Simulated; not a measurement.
# Se6CrK2, ωPBEh: a self-consistent calculation at fixed positions

Program: an electronic-structure code (development build), plane waves with its own PAW datasets. The cell is a known structure type with other elements put in, at an estimated volume. It was generated, and needn't be a real material.

## Input

Lengths are in Å, energies in eV and positions fractional. Keys for the starting density, mixing and convergence are left out.

```yaml
crystal:
  lattice:
    - [0.0, 5.165917, 5.165917]
    - [5.165917, 0.0, 5.165917]
    - [5.165917, 5.165917, 0.0]
  atoms:
    - { symbol: Se, position: [0.808, 0.192, 0.192] }
    - { symbol: Se, position: [0.192, 0.808, 0.192] }
    - { symbol: Se, position: [0.192, 0.808, 0.808] }
    - { symbol: Se, position: [0.808, 0.192, 0.808] }
    - { symbol: Se, position: [0.192, 0.192, 0.808] }
    - { symbol: Se, position: [0.808, 0.808, 0.192] }
    - { symbol: Cr, position: [0.0, 0.0, 0.0] }
    - { symbol: K, position: [0.25, 0.25, 0.25] }
    - { symbol: K, position: [0.75, 0.75, 0.75] }
kpoints:
  mp_grid: { grid: [2, 2, 2], shift: [0, 0, 0] }
magnetization:
  spin_polarized: false
scf:
  occupations: { method: fermi_dirac }
hamiltonian:
  pseudopotentials: { kind: paw }
  xc: wpbeh
basis:
  ecutwfc: 420
```

## Result

The hybrid ran on the mesh above. Its free energy and density were then corrected to a 3×3×3 mesh, by adding the change that a PBE run showed between the two meshes.

- Free energy: -39267.2494 eV per cell, -4363.0277 eV per atom (its zero depends on the PAW datasets)
- Valence electrons: 128
- k-points at the start of the run: 3
- Spin: not polarised

Electrons near each atom are the smooth valence density's integral over a sphere (radii in Å: Se 1.40, Cr 1.40, K 1.40). The spheres may overlap, only waves up to 11 Å⁻¹ are summed, and the values aren't ionic charges.

| Atom | Electrons |
|---|---|
| Se 1 | 15.36 |
| Se 2 | 15.36 |
| Se 3 | 15.36 |
| Se 4 | 15.36 |
| Se 5 | 15.36 |
| Se 6 | 15.36 |
| Cr 7 | 17.30 |
| K 8 | 7.84 |
| K 9 | 7.84 |

Long-wave Fourier components of the smooth valence density, as its integral over the cell times exp(-iG·r), in electrons:

| h k l | d, Å | Re | Im |
|---|---|---|---|
| 0 0 1 | 5.965 | 43.0 | 0.00 |
| 0 1 0 | 5.965 | 43.0 | 0.00 |
| 1 0 0 | 5.965 | 43.0 | 0.00 |
| 1 1 1 | 5.965 | 43.0 | 0.00 |
| 0 1 1 | 5.166 | 32.7 | 0.00 |
| 1 0 1 | 5.166 | 32.7 | 0.00 |
| 1 1 0 | 5.166 | 32.7 | 0.00 |
| 0 1 -1 | 3.653 | 10.4 | 0.00 |
| 1 0 -1 | 3.653 | 10.4 | 0.00 |
| 1 1 2 | 3.653 | 10.4 | 0.00 |
| 1 -1 0 | 3.653 | 10.4 | 0.00 |
| 1 2 1 | 3.653 | 10.4 | 0.00 |
| 2 1 1 | 3.653 | 10.4 | 0.00 |
| 0 1 2 | 3.115 | 5.91 | 0.00 |

This state isn't known to be the ground state.
